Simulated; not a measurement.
# N2SeH2, a composed functional: a self-consistent calculation at fixed positions

Program: an electronic-structure code (development build), plane waves with its own PAW datasets. The system is an isolated atom, molecule or cluster in a periodic box.

## Input

Lengths are in Å, energies in eV and positions fractional. Keys for the starting density, mixing and convergence are left out.

```yaml
crystal:
  lattice:
    - [9.587711, 0.0, 0.0]
    - [0.0, 9.683457, 0.0]
    - [0.0, 0.0, 11.987094]
  atoms:
    - { symbol: "N", position: [0.533035309, 0.486473881, 0.583952106] }
    - { symbol: "N", position: [0.534761688, 0.430853836, 0.490848912] }
    - { symbol: Se, position: [0.57092345, 0.567370526, 0.373130224] }
    - { symbol: H, position: [0.501227768, 0.424834006, 0.656809068] }
    - { symbol: H, position: [0.42907655, 0.575165994, 0.343190932] }
kpoints:
  mp_grid: { grid: [1, 1, 1], shift: [0.0, 0.0, 0.0] }
magnetization:
  spin_polarized: false
scf:
  occupations: { method: fixed }
  lower_state_search: "off"
hamiltonian:
  pseudopotentials: { kind: paw }
  xc:
    exchange: { pbe: { weight: 1.0, kappa: 0.815, mu: 0.2706 } }
    correlation: { pbe: { weight: 1.0, beta: 0.0703 } }
basis:
  ecutwfc: 420
```

## Result

- Free energy: -6297.3188 eV per cell, -1259.4638 eV per atom (its zero depends on the PAW datasets)
- Valence electrons: 28
- k-points at the start of the run: 1
- Spin: not polarised

Electrons near each atom are the smooth valence density's integral over a sphere (radii in Å: N 1.02, Se 1.40, H 0.66). The spheres may overlap, only waves up to 11 Å⁻¹ are summed, and the values aren't ionic charges.

| Atom | Electrons |
|---|---|
| N 1 | 5.41 |
| N 2 | 5.26 |
| Se 3 | 15.27 |
| H 4 | 0.81 |
| H 5 | 0.76 |

Long-wave Fourier components of the smooth valence density, as its integral over the cell times exp(-iG·r), in electrons:

| h k l | d, Å | Re | Im |
|---|---|---|---|
| 0 0 1 | 11.987 | -21.0 | -9.03 |
| 0 1 0 | 9.684 | -24.6 | 3.92 |
| 1 0 0 | 9.588 | -25.0 | 8.31 |
| 0 1 1 | 7.533 | 23.5 | 5.64 |
| 0 1 -1 | 7.533 | 13.6 | -9.69 |
| 1 0 1 | 7.487 | 22.7 | 1.44 |
| 1 0 -1 | 7.487 | 15.0 | -13.7 |
| 1 1 0 | 6.813 | 20.1 | -10.5 |
| 1 -1 0 | 6.813 | 24.0 | -4.14 |
| 0 0 2 | 5.994 | 5.75 | 10.9 |
| 1 1 1 | 5.923 | -23.1 | 2.21 |
| 1 1 -1 | 5.923 | -7.78 | 11.7 |
| 1 -1 1 | 5.923 | -16.9 | -4.28 |
| 1 -1 -1 | 5.923 | -18.9 | 11.9 |

This state isn't known to be the ground state.
